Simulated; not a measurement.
# P8Be6, PBE: a self-consistent calculation at fixed positions

Program: an electronic-structure code (development build), plane waves with its own PAW datasets. The cell is a known structure type with other elements put in, at an estimated volume. It was generated, and needn't be a real material.

## Input

Lengths are in Å, energies in eV and positions fractional. Keys for the starting density, mixing and convergence are left out.

```yaml
crystal:
  lattice:
    - [-3.557867, 3.557867, 3.557867]
    - [3.557867, -3.557867, 3.557867]
    - [3.557867, 3.557867, -3.557867]
  atoms:
    - { symbol: P, position: [0.166, 0.166, 0.166] }
    - { symbol: P, position: [0.834, 0.5, 0.0] }
    - { symbol: P, position: [0.5, 0.0, 0.334] }
    - { symbol: P, position: [0.0, 0.834, 0.5] }
    - { symbol: P, position: [0.334, 0.5, 0.0] }
    - { symbol: P, position: [0.666, 0.666, 0.666] }
    - { symbol: P, position: [0.0, 0.334, 0.5] }
    - { symbol: P, position: [0.5, 0.0, 0.834] }
    - { symbol: Be, position: [0.25, 0.625, 0.375] }
    - { symbol: Be, position: [0.375, 0.25, 0.625] }
    - { symbol: Be, position: [0.75, 0.875, 0.125] }
    - { symbol: Be, position: [0.125, 0.75, 0.875] }
    - { symbol: Be, position: [0.625, 0.375, 0.25] }
    - { symbol: Be, position: [0.875, 0.125, 0.75] }
kpoints:
  mp_grid: { grid: [4, 4, 4], shift: [0.0, 0.0, 0.0] }
magnetization:
  spin_polarized: false
scf:
  occupations: { method: gaussian, width: 0.0328 }
  lower_state_search: "off"
hamiltonian:
  pseudopotentials: { kind: paw }
  xc: pbe
basis:
  ecutwfc: 420
```

## Result

- Free energy: -6594.8920 eV per cell, -471.0637 eV per atom (its zero depends on the PAW datasets)
- Energy extrapolated to zero smearing: -6594.8879 eV per cell
- Valence electrons: 52
- k-points at the start of the run: 8
- Spin: not polarised

Electrons near each atom are the smooth valence density's integral over a sphere (radii in Å: P 1.39, Be 1.31). The spheres may overlap, only waves up to 11 Å⁻¹ are summed, and the values aren't ionic charges.

| Atom | Electrons |
|---|---|
| P 1 | 4.48 |
| P 2 | 4.48 |
| P 3 | 4.48 |
| P 4 | 4.48 |
| P 5 | 4.48 |
| P 6 | 4.48 |
| P 7 | 4.48 |
| P 8 | 4.48 |
| Be 9 | 1.92 |
| Be 10 | 1.92 |
| Be 11 | 1.92 |
| Be 12 | 1.92 |
| Be 13 | 1.92 |
| Be 14 | 1.92 |

Long-wave Fourier components of the smooth valence density, as its integral over the cell times exp(-iG·r), in electrons:

| h k l | d, Å | Re | Im |
|---|---|---|---|
| 1 1 0 | 2.905 | -3.81 | -1.46 |
| 0 1 1 | 2.905 | -3.81 | -1.46 |
| 0 1 -2 | 2.905 | -3.81 | -1.46 |
| 0 2 -1 | 2.905 | 3.81 | -1.46 |
| 1 0 1 | 2.905 | -3.81 | -1.46 |
| 1 0 -2 | 2.905 | 3.81 | 1.46 |
| 1 1 -2 | 2.905 | 3.81 | 1.46 |
| 1 -2 0 | 2.905 | -3.81 | -1.46 |
| 1 -2 1 | 2.905 | 3.81 | 1.46 |
| 2 0 -1 | 2.905 | -3.81 | 1.46 |
| 2 -1 0 | 2.905 | 3.81 | -1.46 |
| 2 -1 -1 | 2.905 | 3.81 | -1.46 |
| 2 0 0 | 2.516 | 1.66 | 0.00 |
| 0 0 2 | 2.516 | 1.66 | 0.00 |

This state isn't known to be the ground state.
